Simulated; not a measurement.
# Sb2Be2Ca2, a composed functional: a self-consistent calculation at fixed positions

Program: an electronic-structure code (development build), plane waves with its own PAW datasets. The cell is a known structure type with other elements put in, at an estimated volume, with no exact symmetry. It was generated, and needn't be a real material.

## Input

Lengths are in Å, energies in eV and positions fractional. Keys for the starting density, mixing and convergence are left out.

```yaml
crystal:
  lattice:
    - [4.35112252, -0.09657207, 0.03391242]
    - [-2.25919476, 3.79546518, -0.02155339]
    - [0.07626926, -0.01193982, 9.98249955]
  atoms:
    - { symbol: Sb, position: [0.243563, 0.633099, 0.258166] }
    - { symbol: Sb, position: [0.717693, 0.37489, 0.732861] }
    - { symbol: Be, position: [0.246033, 0.619954, 0.713375] }
    - { symbol: Be, position: [0.673188, 0.2831, 0.254378] }
    - { symbol: Ca, position: [0.01292, 0.05328, 0.02518] }
    - { symbol: Ca, position: [0.049645, 0.065225, 0.483563] }
kpoints:
  mp_grid: { grid: [5, 5, 2], shift: [0.0, 0.0, 0.0] }
magnetization:
  spin_polarized: false
scf:
  occupations: { method: fermi_dirac, width: 0.0183 }
  lower_state_search: "off"
hamiltonian:
  pseudopotentials: { kind: paw }
  xc:
    exchange: { pbe: { weight: 1.0, kappa: 1.048, mu: 0.2723 } }
    correlation: lyp
basis:
  ecutwfc: 420
```

## Result

- Free energy: -16919.8884 eV per cell, -2819.9814 eV per atom (its zero depends on the PAW datasets)
- Energy extrapolated to zero smearing: -16919.8858 eV per cell
- Valence electrons: 54
- k-points at the start of the run: 26
- Spin: not polarised

Electrons near each atom are the smooth valence density's integral over a sphere (radii in Å: Sb 1.40, Be 1.31, Ca 1.40). The spheres may overlap, only waves up to 11 Å⁻¹ are summed, and the values aren't ionic charges.

| Atom | Electrons |
|---|---|
| Sb 1 | 13.36 |
| Sb 2 | 13.35 |
| Be 3 | 2.06 |
| Be 4 | 1.96 |
| Ca 5 | 8.34 |
| Ca 6 | 8.39 |

Long-wave Fourier components of the smooth valence density, as its integral over the cell times exp(-iG·r), in electrons:

| h k l | d, Å | Re | Im |
|---|---|---|---|
| 0 0 1 | 9.982 | -2.80 | -2.53 |
| 0 0 2 | 4.991 | -11.6 | -2.73 |
| 1 -1 0 | 3.835 | -2.55 | 0.27 |
| 0 1 0 | 3.744 | -3.27 | -4.77 |
| 1 0 0 | 3.689 | 10.6 | -2.79 |
| 1 -1 1 | 3.597 | 15.2 | 2.09 |
| 1 -1 -1 | 3.562 | -13.2 | 0.68 |
| 0 1 -1 | 3.508 | -11.2 | 2.96 |
| 0 1 1 | 3.504 | 13.9 | -1.55 |
| 1 0 1 | 3.474 | -18.1 | -2.50 |
| 1 0 -1 | 3.447 | 18.8 | 4.63 |
| 0 0 3 | 3.327 | 4.64 | -4.22 |
| 1 -1 2 | 3.062 | 21.8 | 3.51 |
| 1 -1 -2 | 3.020 | 24.8 | 3.51 |

This state isn't known to be the ground state.
